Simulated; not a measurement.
# Pb3Yb, r2SCAN: a self-consistent calculation at fixed positions

Program: an electronic-structure code (development build), plane waves with its own PAW datasets. The cell is a crystal's, with a point defect. It was generated, and needn't be a real material.

## Input

Lengths are in Å, energies in eV and positions fractional. Keys for the starting density, mixing and convergence are left out.

```yaml
crystal:
  lattice:
    - [4.796123, 0.112902, -0.019437]
    - [0.112902, 4.527399, 0.045108]
    - [-0.019437, 0.045108, 4.846959]
  atoms:
    - { symbol: Pb, position: [0.03158, 0.451225, 0.504489] }
    - { symbol: Yb, position: [0.4683, 0.940707, 0.45005] }
    - { symbol: Pb, position: [0.476833, 0.536436, 0.991935] }
    - { symbol: Pb, position: [0.004512, 0.962561, 0.007048] }
kpoints:
  mp_grid: { grid: [4, 4, 4], shift: [0.5, 0.0, 0.5] }
magnetization:
  spin_polarized: false
scf:
  occupations: { method: cold, width: 0.1446 }
  lower_state_search: standard
hamiltonian:
  pseudopotentials: { kind: paw }
  xc: r2scan
basis:
  ecutwfc: 500
```

## Result

- Free energy: -49569.1593 eV per cell, -12392.2898 eV per atom (its zero depends on the PAW datasets)
- Energy extrapolated to zero smearing: -49569.1589 eV per cell
- Valence electrons: 66
- k-points at the start of the run: 32
- Spin: not polarised

Electrons near each atom are the smooth valence density's integral over a sphere (radii in Å: Pb 1.40, Yb 1.40). The spheres may overlap, only waves up to 11 Å⁻¹ are summed, and the values aren't ionic charges.

| Atom | Electrons |
|---|---|
| Pb 1 | 12.14 |
| Yb 2 | 22.13 |
| Pb 3 | 12.19 |
| Pb 4 | 12.15 |

Long-wave Fourier components of the smooth valence density, as its integral over the cell times exp(-iG·r), in electrons:

| h k l | d, Å | Re | Im |
|---|---|---|---|
| 0 0 1 | 4.846 | -8.54 | -5.90 |
| 1 0 0 | 4.792 | -9.22 | -7.95 |
| 0 1 0 | 4.523 | 8.55 | 8.85 |
| 1 0 -1 | 3.422 | 9.15 | -1.23 |
| 1 0 1 | 3.393 | 7.14 | 8.32 |
| 1 1 0 | 3.372 | -6.41 | -9.41 |
| 0 1 1 | 3.339 | -5.41 | -5.75 |
| 0 1 -1 | 3.275 | -9.45 | 6.17 |
| 1 -1 0 | 3.212 | -8.54 | 7.65 |
| 1 1 1 | 2.779 | 30.4 | 13.6 |
| 1 1 -1 | 2.757 | 35.2 | 5.71 |
| 1 -1 -1 | 2.702 | 32.3 | -9.60 |
| 1 -1 1 | 2.653 | 32.7 | -0.44 |
| 0 0 2 | 2.423 | 28.7 | 8.10 |

This state isn't known to be the ground state.
